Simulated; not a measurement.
# YB6, r2SCAN: a self-consistent calculation at fixed positions

Program: an electronic-structure code (development build), plane waves with its own PAW datasets. The cell is a known structure type with other elements put in, at an estimated volume, with no exact symmetry. It was generated, and needn't be a real material.

## Input

Lengths are in Å, energies in eV and positions fractional. Keys for the starting density, mixing and convergence are left out.

```yaml
crystal:
  lattice:
    - [4.12101531, 0.04750345, 0.02591605]
    - [0.04750345, 4.16425509, 0.01985716]
    - [0.02591605, 0.01985716, 4.1263096]
  atoms:
    - { symbol: "Y", position: [0.006284, 0.001405, 0.99901] }
    - { symbol: B, position: [0.204887, 0.496156, 0.501995] }
    - { symbol: B, position: [0.49158, 0.213278, 0.497388] }
    - { symbol: B, position: [0.789958, 0.499095, 0.511788] }
    - { symbol: B, position: [0.50586, 0.797031, 0.496565] }
    - { symbol: B, position: [0.501493, 0.502747, 0.203244] }
    - { symbol: B, position: [0.497006, 0.492299, 0.788645] }
kpoints:
  mp_grid: { grid: [5, 4, 4], shift: [0.0, 0.0, 0.0] }
magnetization:
  spin_polarized: false
scf:
  occupations: { method: tetrahedron }
  lower_state_search: "off"
hamiltonian:
  pseudopotentials: { kind: paw }
  xc: r2scan
basis:
  ecutwfc: 500
```

## Result

- Free energy: -4801.9299 eV per cell, -685.9900 eV per atom (its zero depends on the PAW datasets)
- Valence electrons: 29
- k-points at the start of the run: 42
- Spin: not polarised

Electrons near each atom are the smooth valence density's integral over a sphere (radii in Å: Y 1.40, B 1.15). The spheres may overlap, only waves up to 11 Å⁻¹ are summed, and the values aren't ionic charges.

| Atom | Electrons |
|---|---|
| Y 1 | 8.67 |
| B 2 | 3.70 |
| B 3 | 3.75 |
| B 4 | 3.72 |
| B 5 | 3.59 |
| B 6 | 3.64 |
| B 7 | 3.76 |

Long-wave Fourier components of the smooth valence density, as its integral over the cell times exp(-iG·r), in electrons:

| h k l | d, Å | Re | Im |
|---|---|---|---|
| 0 1 0 | 4.163 | -0.14 | -0.23 |
| 0 0 1 | 4.126 | -0.11 | 0.18 |
| 1 0 0 | 4.120 | -0.13 | -0.32 |
| 1 1 0 | 2.962 | 6.26 | -0.19 |
| 0 1 1 | 2.944 | 6.47 | -0.12 |
| 1 0 1 | 2.934 | 6.25 | -0.10 |
| 0 1 -1 | 2.917 | 6.19 | 0.17 |
| 1 0 -1 | 2.897 | 6.22 | -0.28 |
| 1 -1 0 | 2.896 | 6.34 | -0.23 |
| 1 1 1 | 2.424 | 5.60 | -0.15 |
| 1 1 -1 | 2.389 | 5.49 | -0.23 |
| 1 -1 1 | 2.373 | 5.27 | -0.05 |
| 1 -1 -1 | 2.368 | 5.03 | -0.12 |
| 0 2 0 | 2.082 | 4.51 | 0.11 |

This state isn't known to be the ground state.
